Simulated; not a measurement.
# Na2O2Pt, Hartree-Fock: a self-consistent calculation at fixed positions

Program: an electronic-structure code (development build), plane waves with its own PAW datasets. The cell is strained, with displaced atoms. It was generated, and needn't be a real material.

## Input

Lengths are in Å, energies in eV and positions fractional. Keys for the starting density, mixing and convergence are left out.

```yaml
crystal:
  lattice:
    - [0.061572, 3.090009, -0.040904]
    - [4.578499, 0.090512, -0.133699]
    - [2.459829, 1.653132, -4.967827]
  atoms:
    - { symbol: Na, position: [0.336219, 0.321653, 0.360243] }
    - { symbol: Na, position: [0.673781, 0.660944, 0.640467] }
    - { symbol: O, position: [0.360551, 0.838926, 0.287922] }
    - { symbol: O, position: [0.646427, 0.135164, 0.721416] }
    - { symbol: Pt, position: [0.018891, 0.990864, 0.000646] }
kpoints:
  mp_grid: { grid: [4, 3, 2], shift: [0, 0, 0] }
magnetization:
  spin_polarized: false
scf:
  occupations: { method: fermi_dirac }
hamiltonian:
  pseudopotentials: { kind: paw }
  xc: hf
basis:
  ecutwfc: 420
```

## Result

The hybrid ran on the mesh above. Its free energy and density were then corrected to a 6×5×4 mesh, by adding the change that a PBE run showed between the two meshes.

- Free energy: -16465.4076 eV per cell, -3293.0815 eV per atom (its zero depends on the PAW datasets)
- Valence electrons: 48
- k-points at the start of the run: 14
- Spin: not polarised

Electrons near each atom are the smooth valence density's integral over a sphere (radii in Å: Na 1.40, O 0.95, Pt 1.40). The spheres may overlap, only waves up to 11 Å⁻¹ are summed, and the values aren't ionic charges.

| Atom | Electrons |
|---|---|
| Na 1 | 8.45 |
| Na 2 | 8.46 |
| O 3 | 5.81 |
| O 4 | 5.83 |
| Pt 5 | 17.10 |

Long-wave Fourier components of the smooth valence density, as the integral over the cell of the density times exp(-iG·r), in electrons:

| h k l | d, Å | Re | Im |
|---|---|---|---|
| 0 0 1 | 4.873 | 2.24 | 0.03 |
| 0 1 1 | 4.232 | 15.3 | 0.80 |
| 0 1 0 | 4.050 | 12.5 | 0.90 |
| 1 0 1 | 2.964 | 0.08 | -0.86 |
| 1 0 0 | 2.923 | -1.52 | -0.94 |
| 0 1 2 | 2.722 | 14.5 | 0.92 |
| 1 1 1 | 2.605 | 13.6 | -0.60 |
| 0 1 -1 | 2.579 | 14.1 | 0.44 |
| 1 -1 0 | 2.514 | 13.2 | -1.82 |
| 0 0 2 | 2.437 | -0.52 | 0.35 |
| 1 1 2 | 2.350 | 0.80 | -0.74 |
| 0 2 1 | 2.285 | 25.9 | 3.01 |
| 1 0 2 | 2.266 | 25.5 | -1.94 |
| 1 1 0 | 2.249 | 3.56 | -0.50 |

This state isn't known to be the ground state.
